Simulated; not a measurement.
# RbF6Bi3Cs5Br9, PBE: a self-consistent calculation at fixed positions

Program: an electronic-structure code (development build), plane waves with its own PAW datasets. The cell is a stack of two films. It was generated, and needn't be a real material.

## Input

Lengths are in Å, energies in eV and positions fractional. Keys for the starting density, mixing and convergence are left out.

```yaml
crystal:
  lattice:
    - [7.220394, -0.11614, -0.074479]
    - [3.509615, 6.244144, 0.039626]
    - [-0.163933, 0.19536, 16.11253]
  atoms:
    - { symbol: Rb, position: [0.366719, 0.633351, 0.179239] }
    - { symbol: F, position: [0.560689, 0.24357, 0.108737] }
    - { symbol: F, position: [0.031285, 0.796318, 0.107381] }
    - { symbol: F, position: [0.203239, 0.012423, 0.265651] }
    - { symbol: F, position: [0.705917, 0.468908, 0.260071] }
    - { symbol: F, position: [0.233022, 0.406012, 0.272407] }
    - { symbol: F, position: [0.583494, 0.72488, 0.096] }
    - { symbol: Bi, position: [0.694, 0.94544, 0.02994] }
    - { symbol: Cs, position: [0.05997, 0.292842, 0.110785] }
    - { symbol: Cs, position: [0.740723, 0.957627, 0.256604] }
    - { symbol: Br, position: [0.228534, 0.148993, 0.636795] }
    - { symbol: Br, position: [0.185215, 0.664252, 0.634071] }
    - { symbol: Br, position: [0.74769, 0.641336, 0.641521] }
    - { symbol: Br, position: [0.05685, 0.999402, 0.894535] }
    - { symbol: Br, position: [0.477728, 0.547618, 0.898018] }
    - { symbol: Br, position: [0.536309, 0.031471, 0.874291] }
    - { symbol: Br, position: [0.873528, 0.356309, 0.395542] }
    - { symbol: Br, position: [0.845513, 0.830624, 0.439219] }
    - { symbol: Br, position: [0.356436, 0.357313, 0.403231] }
    - { symbol: Cs, position: [0.342385, 0.845314, 0.418914] }
    - { symbol: Cs, position: [0.045624, 0.514956, 0.884898] }
    - { symbol: Bi, position: [0.364825, 0.867188, 0.777391] }
    - { symbol: Bi, position: [0.030775, 0.517112, 0.509758] }
    - { symbol: Cs, position: [0.719842, 0.127918, 0.649403] }
kpoints:
  mp_grid: { grid: [3, 3, 2], shift: [0.0, 0.0, 0.5] }
magnetization:
  spin_polarized: false
scf:
  occupations: { method: methfessel_paxton, width: 0.013 }
  lower_state_search: "off"
hamiltonian:
  pseudopotentials: { kind: paw }
  xc: pbe
basis:
  ecutwfc: 420
```

## Result

- Free energy: -98724.1749 eV per cell, -4113.5073 eV per atom (its zero depends on the PAW datasets)
- Energy extrapolated to zero smearing: -98724.1750 eV per cell
- Valence electrons: 204
- k-points at the start of the run: 9
- Spin: not polarised

Electrons near each atom are the smooth valence density's integral over a sphere (radii in Å: Rb 1.40, F 0.96, Bi 1.40, Cs 1.40, Br 1.40). The spheres may overlap, only waves up to 11 Å⁻¹ are summed, and the values aren't ionic charges.

| Atom | Electrons |
|---|---|
| Rb 1 | 7.58 |
| F 2 | 6.62 |
| F 3 | 6.64 |
| F 4 | 6.65 |
| F 5 | 6.62 |
| F 6 | 6.61 |
| F 7 | 6.63 |
| Bi 8 | 12.56 |
| Cs 9 | 6.67 |
| Cs 10 | 6.70 |
| Br 11 | 6.10 |
| Br 12 | 6.12 |
| Br 13 | 6.10 |
| Br 14 | 6.09 |
| Br 15 | 6.11 |
| Br 16 | 6.21 |
| Br 17 | 6.03 |
| Br 18 | 6.38 |
| Br 19 | 6.04 |
| Cs 20 | 6.71 |
| Cs 21 | 6.70 |
| Bi 22 | 12.69 |
| Bi 23 | 12.99 |
| Cs 24 | 6.69 |

Long-wave Fourier components of the smooth valence density, as its integral over the cell times exp(-iG·r), in electrons:

| h k l | d, Å | Re | Im |
|---|---|---|---|
| 0 0 1 | 16.107 | 5.47 | -16.7 |
| 0 0 2 | 8.053 | -2.02 | -8.08 |
| 1 0 0 | 6.349 | -1.66 | -7.03 |
| 0 1 0 | 6.298 | 3.03 | 19.1 |
| 1 1 0 | 6.178 | -15.9 | 3.16 |
| 1 0 -1 | 5.967 | -27.4 | 12.3 |
| 0 1 1 | 5.914 | 11.9 | 17.7 |
| 1 0 1 | 5.848 | -13.3 | 8.53 |
| 0 1 -1 | 5.819 | 29.7 | -5.06 |
| 1 1 -1 | 5.779 | 1.17 | 8.27 |
| 1 1 1 | 5.758 | 17.2 | 0.44 |
| 0 0 3 | 5.369 | -8.77 | -2.83 |
| 1 0 -2 | 5.059 | 5.07 | 18.6 |
| 0 1 2 | 5.020 | -2.64 | 3.57 |

This state isn't known to be the ground state.
